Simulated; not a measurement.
# Cs2O6N2, PBE: a self-consistent calculation at fixed positions

Program: an electronic-structure code (development build), plane waves with its own PAW datasets. The cell is a known structure type with other elements put in, at an estimated volume. It was generated, and needn't be a real material.

## Input

Lengths are in Å, energies in eV and positions fractional. Keys for the starting density, mixing and convergence are left out.

```yaml
crystal:
  lattice:
    - [5.620884, 0.0, 0.0]
    - [0.0, 5.138839, 0.0]
    - [0.0, 0.0, 4.758956]
  atoms:
    - { symbol: Cs, position: [0.0, 0.5, 0.6] }
    - { symbol: Cs, position: [0.5, 0.0, 0.4] }
    - { symbol: O, position: [0.0, 0.0, 0.26] }
    - { symbol: O, position: [0.5, 0.5, 0.74] }
    - { symbol: O, position: [0.19, 0.0, 0.87] }
    - { symbol: O, position: [0.81, 0.0, 0.87] }
    - { symbol: O, position: [0.69, 0.5, 0.13] }
    - { symbol: O, position: [0.31, 0.5, 0.13] }
    - { symbol: "N", position: [0.0, 0.0, 0.0] }
    - { symbol: "N", position: [0.5, 0.5, 0.0] }
kpoints:
  mp_grid: { grid: [3, 4, 4], shift: [0.0, 0.0, 0.5] }
magnetization:
  spin_polarized: false
scf:
  occupations: { method: fermi_dirac }
  lower_state_search: "off"
hamiltonian:
  pseudopotentials: { kind: paw }
  xc: pbe
basis:
  ecutwfc: 420
```

## Result

- Free energy: -15507.8670 eV per cell, -1550.7867 eV per atom (its zero depends on the PAW datasets)
- Energy extrapolated to zero smearing: -15507.8670 eV per cell
- Valence electrons: 64
- k-points at the start of the run: 12
- Spin: not polarised

Electrons near each atom are the smooth valence density's integral over a sphere (radii in Å: Cs 1.40, O 0.95, N 1.02). The spheres may overlap, only waves up to 11 Å⁻¹ are summed, and the values aren't ionic charges.

| Atom | Electrons |
|---|---|
| Cs 1 | 6.77 |
| Cs 2 | 6.77 |
| O 3 | 6.04 |
| O 4 | 6.04 |
| O 5 | 6.04 |
| O 6 | 6.04 |
| O 7 | 6.04 |
| O 8 | 6.04 |
| N 9 | 6.97 |
| N 10 | 6.97 |

Long-wave Fourier components of the smooth valence density, as its integral over the cell times exp(-iG·r), in electrons:

| h k l | d, Å | Re | Im |
|---|---|---|---|
| 0 0 1 | 4.759 | 12.6 | 0.00 |
| 1 1 0 | 3.793 | 15.4 | 0.00 |
| 1 -1 0 | 3.793 | 15.4 | 0.00 |
| 1 0 1 | 3.632 | 0.00 | 0.41 |
| 1 0 -1 | 3.632 | 0.00 | -0.41 |
| 0 1 1 | 3.492 | 0.00 | -0.25 |
| 0 1 -1 | 3.492 | 0.00 | 0.25 |
| 1 1 1 | 2.966 | 14.3 | 0.00 |
| 1 1 -1 | 2.966 | 14.3 | 0.00 |
| 1 -1 1 | 2.966 | 14.3 | 0.00 |
| 1 -1 -1 | 2.966 | 14.3 | 0.00 |
| 2 0 0 | 2.810 | 6.48 | 0.00 |
| 0 2 0 | 2.569 | 33.0 | 0.00 |
| 2 0 1 | 2.420 | -6.09 | 0.00 |

This state isn't known to be the ground state.
